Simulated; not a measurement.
# Ba2Y2Ag2Te6, PBE with spin-orbit coupling: a self-consistent calculation at fixed positions

Program: an electronic-structure code (development build), plane waves with its own PAW datasets. The cell is strained, with displaced atoms. It was generated, and needn't be a real material.

## Input

Lengths are in Å, energies in eV and positions fractional. Keys for the starting density, mixing and convergence are left out.

```yaml
crystal:
  lattice:
    - [4.521603, -0.017675, -0.058906]
    - [2.290124, -7.499671, 0.045793]
    - [0.149144, 0.114834, -11.570623]
  atoms:
    - { symbol: Ba, position: [0.772099, 0.487532, 0.745694] }
    - { symbol: Ba, position: [0.24619, 0.504855, 0.241301] }
    - { symbol: "Y", position: [0.960123, 0.01219, 0.016116] }
    - { symbol: "Y", position: [0.009287, 0.995538, 0.50542] }
    - { symbol: Ag, position: [0.474887, 0.063899, 0.747859] }
    - { symbol: Ag, position: [0.550869, 0.929706, 0.227454] }
    - { symbol: Te, position: [0.389251, 0.274455, 0.950469] }
    - { symbol: Te, position: [0.624886, 0.735377, 0.455094] }
    - { symbol: Te, position: [0.671809, 0.712019, 0.055542] }
    - { symbol: Te, position: [0.35282, 0.294781, 0.555477] }
    - { symbol: Te, position: [0.085774, 0.834901, 0.750529] }
    - { symbol: Te, position: [0.909774, 0.143877, 0.265929] }
kpoints:
  mp_grid: { grid: [4, 3, 2], shift: [0.0, 0.5, 0.0] }
magnetization:
  noncollinear: true
  spin_orbit: true
scf:
  occupations: { method: fermi_dirac }
hamiltonian:
  pseudopotentials: { kind: paw_fr }
  xc: pbe
basis:
  ecutwfc: 420
```

## Result

- Free energy: -76703.9335 eV per cell, -6391.9945 eV per atom (its zero depends on the PAW datasets)
- Energy extrapolated to zero smearing: -76703.9315 eV per cell
- Valence electrons: 176
- k-points at the start of the run: 14
- Spin: spinor wavefunctions, with every site's spin moment under 0.01 μB

Electrons near each atom are the smooth valence density's integral over a sphere (radii in Å: Ba 1.40, Y 1.40, Ag 1.40, Te 1.40). The spheres may overlap, only waves up to 11 Å⁻¹ are summed, and the values aren't ionic charges.

| Atom | Electrons |
|---|---|
| Ba 1 | 7.34 |
| Ba 2 | 7.32 |
| Y 3 | 8.77 |
| Y 4 | 8.77 |
| Ag 5 | 18.05 |
| Ag 6 | 18.16 |
| Te 7 | 14.21 |
| Te 8 | 14.19 |
| Te 9 | 14.24 |
| Te 10 | 14.18 |
| Te 11 | 14.21 |
| Te 12 | 14.27 |

Long-wave Fourier components of the smooth valence density, as its integral over the cell times exp(-iG·r), in electrons:

| h k l | d, Å | Re | Im |
|---|---|---|---|
| 0 0 1 | 11.566 | 0.91 | 0.04 |
| 0 1 0 | 7.489 | 40.2 | 1.19 |
| 0 1 -1 | 6.345 | -8.46 | 2.38 |
| 0 1 1 | 6.230 | 9.66 | -1.89 |
| 0 0 2 | 5.783 | -13.5 | -8.14 |
| 0 1 -2 | 4.622 | -27.0 | 0.47 |
| 0 1 2 | 4.533 | -18.9 | -2.37 |
| 1 1 0 | 4.338 | -24.5 | 7.41 |
| 1 0 0 | 4.318 | -25.1 | 5.87 |
| 1 1 1 | 4.087 | -19.2 | 3.57 |
| 1 0 1 | 4.086 | 18.4 | 3.87 |
| 1 1 -1 | 4.036 | 12.6 | 4.56 |
| 1 0 -1 | 4.005 | -22.6 | 6.43 |
| 0 0 3 | 3.855 | -3.70 | -2.62 |

This state isn't known to be the ground state.
